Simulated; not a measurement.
# Mn4P4, PBE +U with spin-orbit coupling: a self-consistent calculation at fixed positions

Program: an electronic-structure code (development build), plane waves with its own PAW datasets. The cell matches entry 1010473 of the Crystallography Open Database, at 1.019 times its volume per atom.

## Input

Lengths are in Å, energies in eV and positions fractional. Keys for the starting density, mixing and convergence are left out.

```yaml
crystal:
  lattice:
    - [5.942229, 0.0, 0.0]
    - [0.0, 5.282093, 0.0]
    - [0.0, 0.0, 3.186967]
  atoms:
    - { symbol: Mn, position: [0.2, 0.005, 0.25], spin: 4.5, spin_axis: [0.0, 0.0, 1.0] }
    - { symbol: Mn, position: [0.8, 0.995, 0.75], spin: 4.5, spin_axis: [0.0, 0.0, 1.0] }
    - { symbol: Mn, position: [0.7, 0.495, 0.75], spin: 4.5, spin_axis: [0.0, 0.0, 1.0] }
    - { symbol: Mn, position: [0.3, 0.505, 0.25], spin: 4.5, spin_axis: [0.0, 0.0, 1.0] }
    - { symbol: P, position: [0.57, 0.19, 0.25] }
    - { symbol: P, position: [0.43, 0.81, 0.75] }
    - { symbol: P, position: [0.07, 0.31, 0.75] }
    - { symbol: P, position: [0.93, 0.69, 0.25] }
kpoints:
  mp_grid: { grid: [3, 4, 6], shift: [0.5, 0.5, 0.5] }
magnetization:
  noncollinear: true
  spin_orbit: true
scf:
  occupations: { method: gaussian, width: 0.0193 }
hamiltonian:
  pseudopotentials: { kind: paw_fr }
  xc: pbe
  hubbard:
    projectors: all-electron-ortho-atomic
    sites: [{ species: Mn, l: d, u_eff: 6.41 }]
basis:
  ecutwfc: 420
```

## Result

- Free energy: -18605.9838 eV per cell, -2325.7480 eV per atom (its zero depends on the PAW datasets)
- Energy extrapolated to zero smearing: -18605.9837 eV per cell
- Valence electrons: 80
- k-points at the start of the run: 72 (the crystal's symmetry wasn't imposed)
- Spin: spinor wavefunctions
- Total spin moment of the cell: about (0.0, 0.0, -0.6) μB

Electrons near each atom are the smooth valence density's integral over a sphere (radii in Å: Mn 1.40, P 1.39). The spheres may overlap, only waves up to 11 Å⁻¹ are summed, and the values aren't ionic charges. The spin moments are the program's own, under a smooth weight round each atom that overlaps its neighbours', so an atom can show some of a neighbour's spin and they needn't add up to the total.

| Atom | Electrons | Spin moment (x, y, z), μB |
|---|---|---|
| Mn 1 | 15.00 | 2.23, -2.72, -0.14 |
| Mn 2 | 15.00 | -2.23, 2.72, -0.14 |
| Mn 3 | 15.00 | -2.23, -2.72, -0.14 |
| Mn 4 | 15.00 | 2.23, 2.72, -0.14 |
| P 5 | 5.14 | 0.00, 0.03, 0.00 |
| P 6 | 5.14 | 0.00, -0.03, 0.00 |
| P 7 | 5.14 | 0.00, 0.03, 0.00 |
| P 8 | 5.14 | 0.00, -0.03, 0.00 |

Eigenvalues of the Hubbard occupation matrices (spin and orbital together):

- Mn 1 3d: 0.06 0.08 0.12 0.28 0.29 0.92 0.93 0.97 0.98 0.98
- Mn 2 3d: 0.06 0.08 0.12 0.28 0.29 0.92 0.93 0.97 0.98 0.98
- Mn 3 3d: 0.06 0.08 0.12 0.28 0.29 0.92 0.93 0.97 0.98 0.98
- Mn 4 3d: 0.06 0.08 0.12 0.28 0.29 0.92 0.93 0.97 0.98 0.98

Long-wave Fourier components of the smooth valence density, as its integral over the cell times exp(-iG·r), in electrons:

| h k l | d, Å | Re | Im |
|---|---|---|---|
| 1 1 0 | 3.948 | 11.0 | 0.00 |
| 1 -1 0 | 3.948 | 11.0 | 0.00 |
| 2 0 0 | 2.971 | -28.9 | 0.00 |
| 1 0 1 | 2.808 | -35.3 | 0.00 |
| 1 0 -1 | 2.808 | 35.3 | 0.00 |
| 0 2 0 | 2.641 | 34.1 | 0.00 |
| 2 1 0 | 2.590 | -4.29 | 0.00 |
| 2 -1 0 | 2.590 | 4.29 | 0.00 |
| 1 1 1 | 2.480 | 3.31 | 0.00 |
| 1 1 -1 | 2.480 | -3.31 | 0.00 |
| 1 -1 1 | 2.480 | -3.31 | 0.00 |
| 1 -1 -1 | 2.480 | 3.31 | 0.00 |
| 1 2 0 | 2.413 | -0.96 | 0.00 |
| 1 -2 0 | 2.413 | 0.96 | 0.00 |

This state isn't known to be the ground state.
